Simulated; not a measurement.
# SnIr, PBE with spin-orbit coupling: a self-consistent calculation at fixed positions

Program: an electronic-structure code (development build), plane waves with its own PAW datasets. The cell is a known structure type with other elements put in, then strained and with its atoms displaced. It was generated, and needn't be a real material.

## Input

Lengths are in Å, energies in eV and positions fractional. Keys for the starting density, mixing and convergence are left out.

```yaml
crystal:
  lattice:
    - [2.940528, -0.015664, 0.000213]
    - [-0.015664, 2.936804, -0.01262]
    - [0.000275, -0.016248, 3.7448]
  atoms:
    - { symbol: Sn, position: [0.983094, 0.99028, 0.000996] }
    - { symbol: Ir, position: [0.497493, 0.489395, 0.474632], spin: 1, spin_axis: [7.0e-05, -0.00434, 0.99999] }
kpoints:
  mp_grid: { grid: [6, 6, 5], shift: [0.0, 0.0, 0.0] }
magnetization:
  noncollinear: true
  spin_orbit: true
scf:
  occupations: { method: fermi_dirac }
hamiltonian:
  pseudopotentials: { kind: paw_fr }
  xc: pbe
basis:
  ecutwfc: 420
```

## Result

- Free energy: -17993.0591 eV per cell, -8996.5295 eV per atom (its zero depends on the PAW datasets)
- Energy extrapolated to zero smearing: -17993.0433 eV per cell
- Valence electrons: 31
- k-points at the start of the run: 180
- Spin: spinor wavefunctions, with every site's spin moment under 0.01 μB

Electrons near each atom are the smooth valence density's integral over a sphere (radii in Å: Sn 1.40, Ir 1.40). The spheres may overlap, only waves up to 11 Å⁻¹ are summed, and the values aren't ionic charges.

| Atom | Electrons |
|---|---|
| Sn 1 | 12.59 |
| Ir 2 | 16.15 |

Long-wave Fourier components of the smooth valence density, as its integral over the cell times exp(-iG·r), in electrons:

| h k l | d, Å | Re | Im |
|---|---|---|---|
| 0 0 1 | 3.745 | -2.21 | -1.97 |
| 1 0 0 | 2.940 | -1.84 | 0.70 |
| 0 1 0 | 2.937 | -1.79 | -0.16 |
| 0 1 -1 | 2.321 | 13.5 | -0.27 |
| 1 0 1 | 2.313 | 13.3 | 1.90 |
| 1 0 -1 | 2.313 | 13.3 | -0.35 |
| 0 1 1 | 2.301 | 13.2 | 1.96 |
| 1 -1 0 | 2.089 | 11.7 | -0.07 |
| 1 1 0 | 2.067 | 11.4 | 1.40 |
| 0 0 2 | 1.872 | 9.36 | 1.48 |
| 1 -1 1 | 1.829 | -0.13 | -0.34 |
| 1 -1 -1 | 1.819 | -0.05 | 1.22 |
| 1 1 -1 | 1.814 | -0.19 | 1.15 |
| 1 1 1 | 1.805 | -0.05 | -0.38 |

This state isn't known to be the ground state.
